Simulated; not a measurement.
# Li6P2O8, PBE: a self-consistent calculation at fixed positions

Program: an electronic-structure code (development build), plane waves with its own PAW datasets. The cell is strained, with displaced atoms. It was generated, and needn't be a real material.

## Input

Lengths are in Å, energies in eV and positions fractional. Keys for the starting density, mixing and convergence are left out.

```yaml
crystal:
  lattice:
    - [6.107333, -0.003965, -0.001017]
    - [-0.003397, 5.227305, 0.002351]
    - [-0.000808, 0.002179, 4.8424]
  atoms:
    - { symbol: Li, position: [0.232875, 0.306438, 0.99767] }
    - { symbol: Li, position: [0.240626, 0.669244, 0.506506] }
    - { symbol: Li, position: [0.756992, 0.328544, 0.987596] }
    - { symbol: Li, position: [0.743561, 0.660126, 0.474324] }
    - { symbol: Li, position: [0.495933, 0.850387, 0.968834] }
    - { symbol: Li, position: [0.997409, 0.160593, 0.498411] }
    - { symbol: P, position: [0.999211, 0.842653, 0.999975] }
    - { symbol: P, position: [0.502067, 0.177294, 0.495348] }
    - { symbol: O, position: [0.21322, 0.680942, 0.869256] }
    - { symbol: O, position: [0.287296, 0.302836, 0.386802] }
    - { symbol: O, position: [0.766547, 0.690549, 0.895333] }
    - { symbol: O, position: [0.688489, 0.317554, 0.388891] }
    - { symbol: O, position: [0.99145, 0.102481, 0.89088] }
    - { symbol: O, position: [0.499073, 0.88219, 0.402968] }
    - { symbol: O, position: [0.503938, 0.182171, 0.818907] }
    - { symbol: O, position: [0.983885, 0.815443, 0.3323] }
kpoints:
  mp_grid: { grid: [3, 4, 4], shift: [0.5, 0.5, 0.5] }
magnetization:
  spin_polarized: false
scf:
  occupations: { method: gaussian, width: 0.0183 }
  lower_state_search: "off"
hamiltonian:
  pseudopotentials: { kind: paw }
  xc: pbe
basis:
  ecutwfc: 420
```

## Result

- Free energy: -7296.0745 eV per cell, -456.0047 eV per atom (its zero depends on the PAW datasets)
- Energy extrapolated to zero smearing: -7296.0745 eV per cell
- Valence electrons: 76
- k-points at the start of the run: 24
- Spin: not polarised

Electrons near each atom are the smooth valence density's integral over a sphere (radii in Å: Li 1.40, P 1.39, O 0.95). The spheres may overlap, only waves up to 11 Å⁻¹ are summed, and the values aren't ionic charges.

| Atom | Electrons |
|---|---|
| Li 1 | 3.70 |
| Li 2 | 3.99 |
| Li 3 | 3.78 |
| Li 4 | 4.05 |
| Li 5 | 3.72 |
| Li 6 | 3.44 |
| P 7 | 8.54 |
| P 8 | 9.79 |
| O 9 | 5.79 |
| O 10 | 5.91 |
| O 11 | 5.78 |
| O 12 | 6.03 |
| O 13 | 6.03 |
| O 14 | 5.86 |
| O 15 | 5.92 |
| O 16 | 5.85 |

Long-wave Fourier components of the smooth valence density, as its integral over the cell times exp(-iG·r), in electrons:

| h k l | d, Å | Re | Im |
|---|---|---|---|
| 1 0 0 | 6.107 | -1.35 | 0.91 |
| 0 1 0 | 5.227 | 6.12 | -0.07 |
| 0 0 1 | 4.842 | -0.99 | 1.09 |
| 1 -1 0 | 3.974 | 1.49 | -7.84 |
| 1 1 0 | 3.969 | -0.12 | 7.82 |
| 1 0 -1 | 3.795 | 7.00 | 0.82 |
| 1 0 1 | 3.794 | 8.51 | 0.74 |
| 0 1 1 | 3.554 | 0.32 | 4.81 |
| 0 1 -1 | 3.551 | 0.78 | 3.73 |
| 1 -1 -1 | 3.073 | 3.75 | 3.35 |
| 1 -1 1 | 3.071 | 0.77 | -0.79 |
| 1 1 1 | 3.070 | 1.95 | 0.10 |
| 1 1 -1 | 3.069 | 1.67 | -2.28 |
| 2 0 0 | 3.054 | 1.46 | -1.53 |

This state isn't known to be the ground state.
